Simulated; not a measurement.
# Mg2Se2, r2SCAN: a self-consistent calculation at fixed positions

Program: an electronic-structure code (development build), plane waves with its own PAW datasets. The cell is a known structure type with other elements put in, at an estimated volume. It was generated, and needn't be a real material.

## Input

Lengths are in Å, energies in eV and positions fractional. Keys for the starting density, mixing and convergence are left out.

```yaml
crystal:
  lattice:
    - [4.331948, 0.0, 0.0]
    - [-2.165974, 3.751582, 0.0]
    - [0.0, 0.0, 7.056114]
  atoms:
    - { symbol: Mg, position: [0.3333, 0.6667, 0.0] }
    - { symbol: Mg, position: [0.6666, 0.3333, 0.5] }
    - { symbol: Se, position: [0.3333, 0.6667, 0.37] }
    - { symbol: Se, position: [0.6666, 0.3333, 0.87] }
kpoints:
  mp_grid: { grid: [5, 5, 3], shift: [0.0, 0.0, 0.0] }
magnetization:
  spin_polarized: false
scf:
  occupations: { method: gaussian, width: 0.2427 }
  lower_state_search: "off"
hamiltonian:
  pseudopotentials: { kind: paw }
  xc: r2scan
basis:
  ecutwfc: 500
```

## Result

- Free energy: -14814.8301 eV per cell, -3703.7075 eV per atom (its zero depends on the PAW datasets)
- Energy extrapolated to zero smearing: -14814.8301 eV per cell
- Valence electrons: 52
- k-points at the start of the run: 18
- Spin: not polarised

Electrons near each atom are the smooth valence density's integral over a sphere (radii in Å: Mg 1.40, Se 1.40). The spheres may overlap, only waves up to 11 Å⁻¹ are summed, and the values aren't ionic charges.

| Atom | Electrons |
|---|---|
| Mg 1 | 8.85 |
| Mg 2 | 8.85 |
| Se 3 | 15.14 |
| Se 4 | 15.14 |

Long-wave Fourier components of the smooth valence density, as its integral over the cell times exp(-iG·r), in electrons:

| h k l | d, Å | Re | Im |
|---|---|---|---|
| 0 1 0 | 3.752 | -20.1 | 0.00 |
| 1 0 0 | 3.752 | -20.1 | -0.01 |
| 1 -1 0 | 3.752 | -20.1 | -0.01 |
| 0 0 2 | 3.528 | 13.4 | 24.2 |
| 0 1 1 | 3.312 | 14.7 | -1.14 |
| 0 1 -1 | 3.312 | -14.7 | -1.14 |
| 1 0 1 | 3.312 | -14.7 | 1.13 |
| 1 0 -1 | 3.312 | 14.7 | 1.14 |
| 1 -1 1 | 3.312 | 14.7 | -1.13 |
| 1 -1 -1 | 3.312 | -14.7 | -1.14 |
| 0 1 2 | 2.570 | -6.01 | -9.68 |
| 0 1 -2 | 2.570 | -6.01 | 9.68 |
| 1 0 2 | 2.570 | -6.01 | -9.69 |
| 1 0 -2 | 2.570 | -6.02 | 9.69 |

This state isn't known to be the ground state.
